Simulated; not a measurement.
# K2OsO2Cl4, PBEsol: a self-consistent calculation at fixed positions

Program: an electronic-structure code (development build), plane waves with its own PAW datasets. The cell is a slab in vacuum. It was generated, and needn't be a real material.

## Input

Lengths are in Å, energies in eV and positions fractional. Keys for the starting density, mixing and convergence are left out.

```yaml
crystal:
  lattice:
    - [6.57229, 0.0, 0.0]
    - [-2.894304, 5.890743, 0.0]
    - [0.0, 0.0, 19.72420535]
  atoms:
    - { symbol: K, position: [0.151723, 0.842981, 0.43094258] }
    - { symbol: K, position: [0.451568, 0.516896, 0.56905161] }
    - { symbol: Os, position: [0.785705, 0.163692, 0.50010748] }
    - { symbol: O, position: [0.92302, 0.062914, 0.55618268] }
    - { symbol: O, position: [0.680298, 0.307813, 0.44302889] }
    - { symbol: Cl, position: [0.937875, 0.510258, 0.56840924] }
    - { symbol: Cl, position: [0.475078, 0.043239, 0.56905742] }
    - { symbol: Cl, position: [0.652622, 0.862007, 0.43413782] }
    - { symbol: Cl, position: [0.124113, 0.331503, 0.43417351] }
kpoints:
  mp_grid: { grid: [3, 3, 1], shift: [0.0, 0.0, 0.0] }
magnetization:
  spin_polarized: false
scf:
  occupations: { method: fermi_dirac }
  lower_state_search: "off"
hamiltonian:
  pseudopotentials: { kind: paw }
  xc: pbesol
efield:
  axis: 3
  dipole_correction: true
basis:
  ecutwfc: 420
```

## Result

- Free energy: -19653.7477 eV per cell, -2183.7497 eV per atom (its zero depends on the PAW datasets)
- Energy extrapolated to zero smearing: -19653.7470 eV per cell
- Valence electrons: 74
- k-points at the start of the run: 5
- Spin: not polarised

Electrons near each atom are the smooth valence density's integral over a sphere (radii in Å: K 1.40, Os 1.40, O 0.95, Cl 1.28). The spheres may overlap, only waves up to 11 Å⁻¹ are summed, and the values aren't ionic charges.

| Atom | Electrons |
|---|---|
| K 1 | 7.79 |
| K 2 | 7.79 |
| Os 3 | 15.94 |
| O 4 | 5.66 |
| O 5 | 5.59 |
| Cl 6 | 6.22 |
| Cl 7 | 6.29 |
| Cl 8 | 6.35 |
| Cl 9 | 6.24 |

Long-wave Fourier components of the smooth valence density, as its integral over the cell times exp(-iG·r), in electrons:

| h k l | d, Å | Re | Im |
|---|---|---|---|
| 0 0 1 | 19.724 | -68.1 | 0.22 |
| 0 0 2 | 9.862 | 52.2 | -0.30 |
| 0 0 3 | 6.575 | -30.7 | 0.18 |
| 1 0 0 | 5.899 | 3.33 | 14.6 |
| 0 1 0 | 5.891 | 7.46 | -13.9 |
| 1 0 1 | 5.651 | -4.30 | -17.0 |
| 1 0 -1 | 5.651 | -2.37 | -11.9 |
| 0 1 1 | 5.644 | -6.09 | 11.1 |
| 0 1 -1 | 5.644 | -8.72 | 16.3 |
| 1 -1 0 | 5.575 | -13.3 | 11.7 |
| 1 -1 1 | 5.365 | 12.4 | -10.6 |
| 1 -1 -1 | 5.365 | 13.0 | -12.2 |
| 1 0 2 | 5.062 | 4.96 | 18.3 |
| 1 0 -2 | 5.062 | 1.73 | 9.81 |

This state isn't known to be the ground state.
